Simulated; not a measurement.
# Ni5Br10, r2SCAN: a self-consistent calculation at fixed positions

Program: an electronic-structure code (development build), plane waves with its own PAW datasets. The cell is a slab in vacuum. It was generated, and needn't be a real material.

## Input

Lengths are in Å, energies in eV and positions fractional. Keys for the starting density, mixing and convergence are left out.

```yaml
crystal:
  lattice:
    - [3.759052, 0.0, 0.0]
    - [1.896062, -3.255587, 0.0]
    - [0.0, 0.0, 47.23464121]
  atoms:
    - { symbol: Ni, position: [0.966772, 0.037802, 0.17995268] }
    - { symbol: Ni, position: [0.713913, 0.593245, 0.31546082] }
    - { symbol: Ni, position: [0.391172, 0.181981, 0.44549876] }
    - { symbol: Ni, position: [0.893927, 0.985608, 0.57523099] }
    - { symbol: Ni, position: [0.662948, 0.651918, 0.71177558] }
    - { symbol: Br, position: [0.965393, 0.888792, 0.27832976] }
    - { symbol: Br, position: [0.615842, 0.700335, 0.41776744] }
    - { symbol: Br, position: [0.304606, 0.174125, 0.54766278] }
    - { symbol: Br, position: [0.024374, 0.926849, 0.68448139] }
    - { symbol: Br, position: [0.707061, 0.679931, 0.82004733] }
    - { symbol: Br, position: [0.619179, 0.719136, 0.21265836] }
    - { symbol: Br, position: [0.363063, 0.302372, 0.34062901] }
    - { symbol: Br, position: [0.875358, 0.964343, 0.47195784] }
    - { symbol: Br, position: [0.732783, 0.669724, 0.60623848] }
    - { symbol: Br, position: [0.424012, 0.236157, 0.74315589] }
kpoints:
  mp_grid: { grid: [6, 6, 1], shift: [0.0, 0.5, 0.0] }
magnetization:
  spin_polarized: false
scf:
  occupations: { method: fermi_dirac }
  lower_state_search: "off"
hamiltonian:
  pseudopotentials: { kind: paw }
  xc: r2scan
efield:
  axis: 3
  dipole_correction: true
basis:
  ecutwfc: 500
```

## Result

- Free energy: -57153.6539 eV per cell, -3810.2436 eV per atom (its zero depends on the PAW datasets)
- Energy extrapolated to zero smearing: -57153.1649 eV per cell
- Valence electrons: 160
- k-points at the start of the run: 18
- Spin: not polarised

Electrons near each atom are the smooth valence density's integral over a sphere (radii in Å: Ni 1.38, Br 1.40). The spheres may overlap, only waves up to 11 Å⁻¹ are summed, and the values aren't ionic charges.

| Atom | Electrons |
|---|---|
| Ni 1 | 16.96 |
| Ni 2 | 17.29 |
| Ni 3 | 18.11 |
| Ni 4 | 17.62 |
| Ni 5 | 17.33 |
| Br 6 | 5.99 |
| Br 7 | 6.34 |
| Br 8 | 6.13 |
| Br 9 | 6.10 |
| Br 10 | 5.72 |
| Br 11 | 6.00 |
| Br 12 | 6.13 |
| Br 13 | 6.40 |
| Br 14 | 6.18 |
| Br 15 | 6.04 |

Long-wave Fourier components of the smooth valence density, as the integral over the cell of the density times exp(-iG·r), in electrons:

| h k l | d, Å | Re | Im |
|---|---|---|---|
| 0 0 1 | 47.235 | -65.3 | -11.3 |
| 0 0 2 | 23.617 | -29.3 | -9.16 |
| 0 0 3 | 15.745 | -1.54 | 0.08 |
| 0 0 4 | 11.809 | 11.2 | 12.8 |
| 0 0 5 | 9.447 | 1.77 | 15.4 |
| 0 0 6 | 7.872 | -0.44 | -5.00 |
| 0 0 7 | 6.748 | 53.5 | -45.5 |
| 0 0 8 | 5.904 | -75.8 | 38.0 |
| 0 0 9 | 5.248 | 7.73 | -1.16 |
| 0 0 10 | 4.723 | 11.7 | -3.32 |
| 0 0 11 | 4.294 | 16.8 | 4.82 |
| 0 0 12 | 3.936 | 2.20 | -0.08 |
| 0 0 13 | 3.633 | -9.43 | -14.8 |
| 0 0 14 | 3.374 | -6.24 | -8.17 |

This state isn't known to be the ground state. Spin polarisation was switched off, and a magnetic state may lie much lower.
